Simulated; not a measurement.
# Ni2S4, PBE: a self-consistent calculation at fixed positions

Program: an electronic-structure code (development build), plane waves with its own PAW datasets. The cell is a known structure type with other elements put in, then strained and with its atoms displaced. It was generated, and needn't be a real material.

## Input

Lengths are in Å, energies in eV and positions fractional. Keys for the starting density, mixing and convergence are left out.

```yaml
crystal:
  lattice:
    - [1.550407, 2.696012, 0.004571]
    - [-1.546533, 2.693776, 0.004892]
    - [-0.001247, 0.021249, 12.083999]
  atoms:
    - { symbol: Ni, position: [0.394105, 0.233887, 0.264253] }
    - { symbol: Ni, position: [0.673617, 0.763553, 0.747785] }
    - { symbol: S, position: [0.349452, 0.342276, 0.620472] }
    - { symbol: S, position: [0.654604, 0.720329, 0.148195] }
    - { symbol: S, position: [0.364499, 0.303649, 0.876006] }
    - { symbol: S, position: [0.581471, 0.699655, 0.355895] }
kpoints:
  mp_grid: { grid: [7, 7, 2], shift: [0.0, 0.0, 0.5] }
magnetization:
  spin_polarized: false
scf:
  occupations: { method: gaussian, width: 0.0481 }
  lower_state_search: "off"
hamiltonian:
  pseudopotentials: { kind: paw }
  xc: pbe
basis:
  ecutwfc: 420
```

## Result

- Free energy: -15285.3090 eV per cell, -2547.5515 eV per atom (its zero depends on the PAW datasets)
- Energy extrapolated to zero smearing: -15285.3054 eV per cell
- Valence electrons: 60
- k-points at the start of the run: 49
- Spin: not polarised

Electrons near each atom are the smooth valence density's integral over a sphere (radii in Å: Ni 1.38, S 1.32). The spheres may overlap, only waves up to 11 Å⁻¹ are summed, and the values aren't ionic charges.

| Atom | Electrons |
|---|---|
| Ni 1 | 19.09 |
| Ni 2 | 17.97 |
| S 3 | 5.20 |
| S 4 | 5.49 |
| S 5 | 5.21 |
| S 6 | 5.95 |

Long-wave Fourier components of the smooth valence density, as its integral over the cell times exp(-iG·r), in electrons:

| h k l | d, Å | Re | Im |
|---|---|---|---|
| 0 0 1 | 12.084 | -2.02 | -1.06 |
| 0 0 2 | 6.042 | -35.1 | 2.55 |
| 0 0 3 | 4.028 | 4.37 | 2.19 |
| 0 0 4 | 3.021 | 16.8 | -4.04 |
| 1 1 0 | 2.695 | -24.4 | 4.54 |
| 1 0 0 | 2.687 | -21.6 | 2.95 |
| 0 1 0 | 2.684 | -0.31 | 0.31 |
| 1 1 1 | 2.632 | 8.99 | -3.13 |
| 1 1 -1 | 2.628 | -8.57 | 2.14 |
| 1 0 1 | 2.624 | -13.4 | 5.65 |
| 1 0 -1 | 2.622 | 16.0 | -3.63 |
| 0 1 1 | 2.621 | -19.3 | 0.18 |
| 0 1 -1 | 2.619 | 20.0 | 1.46 |
| 1 1 2 | 2.464 | 18.8 | -3.78 |

This state isn't known to be the ground state.
